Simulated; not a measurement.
# Ag2AsKO4, PBE: a self-consistent calculation at fixed positions

Program: an electronic-structure code (development build), plane waves with its own PAW datasets. The cell is disordered. It was generated, and needn't be a real material.

## Input

Lengths are in Å, energies in eV and positions fractional. Keys for the starting density, mixing and convergence are left out.

```yaml
crystal:
  lattice:
    - [5.650721, -0.205825, -0.360364]
    - [0.451474, 5.002515, -1.852514]
    - [-0.834671, -0.774094, 5.308833]
  atoms:
    - { symbol: Ag, position: [0.496816, 0.42903, 0.662831] }
    - { symbol: Ag, position: [0.320317, 0.352805, 0.084898] }
    - { symbol: As, position: [0.661929, 0.913993, 0.626137] }
    - { symbol: K, position: [0.010203, 0.909316, 0.161288] }
    - { symbol: O, position: [0.513428, 0.935251, 0.061238] }
    - { symbol: O, position: [0.732389, 0.391576, 0.328375] }
    - { symbol: O, position: [0.298877, 0.861361, 0.715078] }
    - { symbol: O, position: [0.946401, 0.258626, 0.724662] }
kpoints:
  mp_grid: { grid: [3, 4, 4], shift: [0.0, 0.0, 0.5] }
magnetization:
  spin_polarized: false
scf:
  occupations: { method: fermi_dirac }
  lower_state_search: "off"
hamiltonian:
  pseudopotentials: { kind: paw }
  xc: pbe
basis:
  ecutwfc: 420
```

## Result

- Free energy: -23833.2141 eV per cell, -2979.1518 eV per atom (its zero depends on the PAW datasets)
- Energy extrapolated to zero smearing: -23833.1427 eV per cell
- Valence electrons: 86
- k-points at the start of the run: 24
- Spin: not polarised

Electrons near each atom are the smooth valence density's integral over a sphere (radii in Å: Ag 1.40, As 1.40, K 1.40, O 0.95). The spheres may overlap, only waves up to 11 Å⁻¹ are summed, and the values aren't ionic charges.

| Atom | Electrons |
|---|---|
| Ag 1 | 17.88 |
| Ag 2 | 17.87 |
| As 3 | 13.46 |
| K 4 | 7.85 |
| O 5 | 5.33 |
| O 6 | 5.33 |
| O 7 | 5.35 |
| O 8 | 5.35 |

Long-wave Fourier components of the smooth valence density, as its integral over the cell times exp(-iG·r), in electrons:

| h k l | d, Å | Re | Im |
|---|---|---|---|
| 1 0 0 | 5.536 | -25.6 | -2.18 |
| 0 1 0 | 4.680 | -3.79 | -12.1 |
| 0 0 1 | 4.653 | 0.72 | 12.2 |
| 0 1 -1 | 4.582 | 3.44 | -6.43 |
| 1 0 -1 | 3.977 | 11.1 | -6.38 |
| 1 1 -1 | 3.853 | -14.5 | 2.05 |
| 1 -1 0 | 3.637 | 18.0 | 5.38 |
| 1 1 0 | 3.514 | 4.24 | 12.7 |
| 1 -1 1 | 3.276 | -3.17 | -2.44 |
| 1 0 1 | 3.254 | -1.19 | -29.3 |
| 2 0 0 | 2.768 | 4.71 | 4.09 |
| 0 1 1 | 2.711 | -2.05 | -4.03 |
| 0 2 -1 | 2.669 | -1.63 | -1.48 |
| 0 1 -2 | 2.654 | 4.09 | 2.47 |

This state isn't known to be the ground state.
